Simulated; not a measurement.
# Ni2Si2Er, PBE: a self-consistent calculation at fixed positions

Program: an electronic-structure code (development build), plane waves with its own PAW datasets. The cell is a known structure type with other elements put in, at an estimated volume. It was generated, and needn't be a real material.

## Input

Lengths are in Å, energies in eV and positions fractional. Keys for the starting density, mixing and convergence are left out.

```yaml
crystal:
  lattice:
    - [0.0, 3.95916345, 0.0]
    - [3.95916345, 0.0, 0.0]
    - [1.97958123, 1.97958123, -4.74861215]
  atoms:
    - { symbol: Ni, position: [0.75, 0.25, 0.5] }
    - { symbol: Ni, position: [0.25, 0.75, 0.5] }
    - { symbol: Si, position: [0.372, 0.372, 0.256] }
    - { symbol: Si, position: [0.628, 0.628, 0.744] }
    - { symbol: Er, position: [0.0, 0.0, 0.0] }
kpoints:
  mp_grid: { grid: [5, 5, 4], shift: [0.5, 0.5, 0.0] }
magnetization:
  spin_polarized: true
scf:
  occupations: { method: fermi_dirac }
hamiltonian:
  pseudopotentials: { kind: paw }
  xc: pbe
basis:
  ecutwfc: 420
```

## Result

- Free energy: -25042.3341 eV per cell, -5008.4668 eV per atom (its zero depends on the PAW datasets)
- Energy extrapolated to zero smearing: -25042.2333 eV per cell
- Valence electrons: 66
- k-points at the start of the run: 51 (the crystal's symmetry wasn't imposed)
- Spin: collinear
- Total spin moment of the cell: about 2.7 μB

Electrons near each atom are the smooth valence density's integral over a sphere (radii in Å: Ni 1.38, Si 1.40, Er 1.40). The spheres may overlap, only waves up to 11 Å⁻¹ are summed, and the values aren't ionic charges. The spin moments are the program's own, from other spheres that don't overlap.

| Atom | Electrons | Spin moment, μB |
|---|---|---|
| Ni 1 | 18.03 | 0.03 |
| Ni 2 | 18.03 | 0.03 |
| Si 3 | 3.77 | 0.00 |
| Si 4 | 3.77 | 0.00 |
| Er 5 | 19.96 | 2.65 |

Long-wave Fourier components of the smooth valence density, as its integral over the cell times exp(-iG·r), in electrons:

| h k l | d, Å | Re | Im |
|---|---|---|---|
| 0 0 1 | 4.749 | -14.0 | 0.00 |
| 0 1 0 | 3.654 | 13.8 | 0.00 |
| 1 0 0 | 3.654 | 13.8 | 0.00 |
| 0 1 1 | 3.654 | 13.8 | 0.00 |
| 1 0 1 | 3.654 | 13.8 | 0.00 |
| 1 -1 0 | 2.800 | -10.8 | 0.00 |
| 1 1 1 | 2.800 | -10.8 | 0.00 |
| 0 1 -1 | 2.473 | 13.3 | 0.00 |
| 1 0 -1 | 2.473 | 13.3 | 0.00 |
| 0 1 2 | 2.473 | 13.3 | 0.00 |
| 1 0 2 | 2.473 | 13.3 | 0.00 |
| 1 1 0 | 2.412 | 36.2 | 0.00 |
| 1 -1 1 | 2.412 | 36.2 | 0.00 |
| 1 -1 -1 | 2.412 | 36.2 | 0.00 |

This state isn't known to be the ground state. An open f shell has many self-consistent states, and a run often ends in a higher one.
